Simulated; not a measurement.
# Sn4Cu4La2, PBE: a self-consistent calculation at fixed positions

Program: an electronic-structure code (development build), plane waves with its own PAW datasets. The cell is strained, with displaced atoms. It was generated, and needn't be a real material.

## Input

Lengths are in Å, energies in eV and positions fractional. Keys for the starting density, mixing and convergence are left out.

```yaml
crystal:
  lattice:
    - [4.468497, 0.030907, -0.021779]
    - [0.030907, 4.651709, 0.092335]
    - [-0.051271, 0.217372, 10.866563]
  atoms:
    - { symbol: Sn, position: [0.983951, 0.502094, 0.872556] }
    - { symbol: Sn, position: [0.501737, 0.003637, 0.113777] }
    - { symbol: Cu, position: [0.96731, 0.506624, 0.619775] }
    - { symbol: Cu, position: [0.50281, 0.981322, 0.367924] }
    - { symbol: La, position: [0.007331, 0.510306, 0.261332] }
    - { symbol: La, position: [0.517075, 0.029775, 0.757361] }
    - { symbol: Sn, position: [0.988034, 0.973834, 0.491572] }
    - { symbol: Sn, position: [0.506474, 0.496303, 0.495293] }
    - { symbol: Cu, position: [0.048762, 0.982306, 0.018055] }
    - { symbol: Cu, position: [0.509895, 0.472754, 0.011973] }
kpoints:
  mp_grid: { grid: [4, 4, 2], shift: [0.0, 0.5, 0.5] }
magnetization:
  spin_polarized: false
scf:
  occupations: { method: fermi_dirac }
  lower_state_search: "off"
hamiltonian:
  pseudopotentials: { kind: paw }
  xc: pbe
basis:
  ecutwfc: 420
```

## Result

- Free energy: -63101.1456 eV per cell, -6310.1146 eV per atom (its zero depends on the PAW datasets)
- Energy extrapolated to zero smearing: -63101.0710 eV per cell
- Valence electrons: 154
- k-points at the start of the run: 16
- Spin: not polarised

Electrons near each atom are the smooth valence density's integral over a sphere (radii in Å: Sn 1.40, Cu 1.40, La 1.40). The spheres may overlap, only waves up to 11 Å⁻¹ are summed, and the values aren't ionic charges.

| Atom | Electrons |
|---|---|
| Sn 1 | 12.30 |
| Sn 2 | 12.51 |
| Cu 3 | 18.62 |
| Cu 4 | 18.62 |
| La 5 | 8.13 |
| La 6 | 8.12 |
| Sn 7 | 12.40 |
| Sn 8 | 12.40 |
| Cu 9 | 18.62 |
| Cu 10 | 18.55 |

Long-wave Fourier components of the smooth valence density, as its integral over the cell times exp(-iG·r), in electrons:

| h k l | d, Å | Re | Im |
|---|---|---|---|
| 0 0 1 | 10.860 | 3.38 | -4.76 |
| 0 0 2 | 5.430 | 42.6 | -2.71 |
| 0 1 0 | 4.649 | -0.23 | 2.26 |
| 1 0 0 | 4.468 | -1.12 | 2.54 |
| 0 1 1 | 4.337 | 5.01 | -30.6 |
| 0 1 -1 | 4.213 | 0.18 | 21.7 |
| 1 0 -1 | 4.147 | 1.34 | -31.0 |
| 1 0 1 | 4.117 | -6.88 | 17.3 |
| 0 0 3 | 3.620 | 22.2 | -10.1 |
| 0 1 2 | 3.603 | -2.64 | 12.2 |
| 1 0 -2 | 3.467 | -1.20 | 9.98 |
| 0 1 -2 | 3.464 | 0.60 | -10.7 |
| 1 0 2 | 3.433 | 0.90 | -15.4 |
| 1 1 0 | 3.244 | -8.88 | -2.00 |

This state isn't known to be the ground state.
